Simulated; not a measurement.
# Sn8Au2, PBEsol with spin-orbit coupling: a self-consistent calculation at fixed positions

Program: an electronic-structure code (development build), plane waves with its own PAW datasets. The cell is a known structure type with other elements put in, then strained and with its atoms displaced. It was generated, and needn't be a real material.

## Input

Lengths are in Å, energies in eV and positions fractional. Keys for the starting density, mixing and convergence are left out.

```yaml
crystal:
  lattice:
    - [-6.636575, 0.021223, 0.017337]
    - [0.02132, -6.673155, 0.032153]
    - [-0.026082, 3.308105, 5.952319]
  atoms:
    - { symbol: Sn, position: [0.80468, 0.805086, 0.270245] }
    - { symbol: Sn, position: [0.187953, 0.479459, 0.250422] }
    - { symbol: Sn, position: [0.66264, 0.31342, 0.209211] }
    - { symbol: Sn, position: [0.323826, 0.987209, 0.263392] }
    - { symbol: Au, position: [0.986403, 0.97925, 0.960463] }
    - { symbol: Au, position: [0.474266, 0.505074, 0.992389] }
    - { symbol: Sn, position: [0.683871, 0.69339, 0.737114] }
    - { symbol: Sn, position: [0.313097, 0.074766, 0.769769] }
    - { symbol: Sn, position: [0.835015, 0.223526, 0.778293] }
    - { symbol: Sn, position: [0.183844, 0.564819, 0.76741] }
kpoints:
  mp_grid: { grid: [3, 3, 3], shift: [0.5, 0.0, 0.0] }
magnetization:
  noncollinear: true
  spin_orbit: true
scf:
  occupations: { method: gaussian, width: 0.0917 }
hamiltonian:
  pseudopotentials: { kind: paw_fr }
  xc: pbesol
basis:
  ecutwfc: 420
```

## Result

- Free energy: -73702.5102 eV per cell, -7370.2510 eV per atom (its zero depends on the PAW datasets)
- Energy extrapolated to zero smearing: -73702.4959 eV per cell
- Valence electrons: 150
- k-points at the start of the run: 14
- Spin: spinor wavefunctions, with every site's spin moment under 0.01 μB

Electrons near each atom are the smooth valence density's integral over a sphere (radii in Å: Sn 1.40, Au 1.40). The spheres may overlap, only waves up to 11 Å⁻¹ are summed, and the values aren't ionic charges.

| Atom | Electrons |
|---|---|
| Sn 1 | 12.10 |
| Sn 2 | 12.18 |
| Sn 3 | 12.23 |
| Sn 4 | 12.10 |
| Au 5 | 17.98 |
| Au 6 | 18.09 |
| Sn 7 | 12.16 |
| Sn 8 | 12.21 |
| Sn 9 | 12.22 |
| Sn 10 | 12.23 |

Long-wave Fourier components of the smooth valence density, as its integral over the cell times exp(-iG·r), in electrons:

| h k l | d, Å | Re | Im |
|---|---|---|---|
| 1 0 0 | 6.636 | -1.40 | -2.33 |
| 0 0 1 | 5.968 | 37.1 | 5.03 |
| 0 1 0 | 5.848 | -3.10 | 1.07 |
| 0 1 -1 | 5.801 | -2.86 | -5.90 |
| 1 0 1 | 4.449 | -0.59 | 5.93 |
| 1 0 -1 | 4.426 | -0.41 | -7.46 |
| 1 -1 0 | 4.394 | 21.3 | -1.06 |
| 1 -1 1 | 4.385 | 12.7 | 5.07 |
| 1 1 0 | 4.381 | 16.7 | 5.37 |
| 1 1 -1 | 4.350 | 20.2 | 0.09 |
| 0 1 1 | 3.432 | -1.56 | -2.56 |
| 0 1 -2 | 3.403 | 3.00 | -8.15 |
| 0 2 -1 | 3.336 | -13.1 | 6.06 |
| 2 0 0 | 3.318 | -20.0 | 5.77 |

This state isn't known to be the ground state.
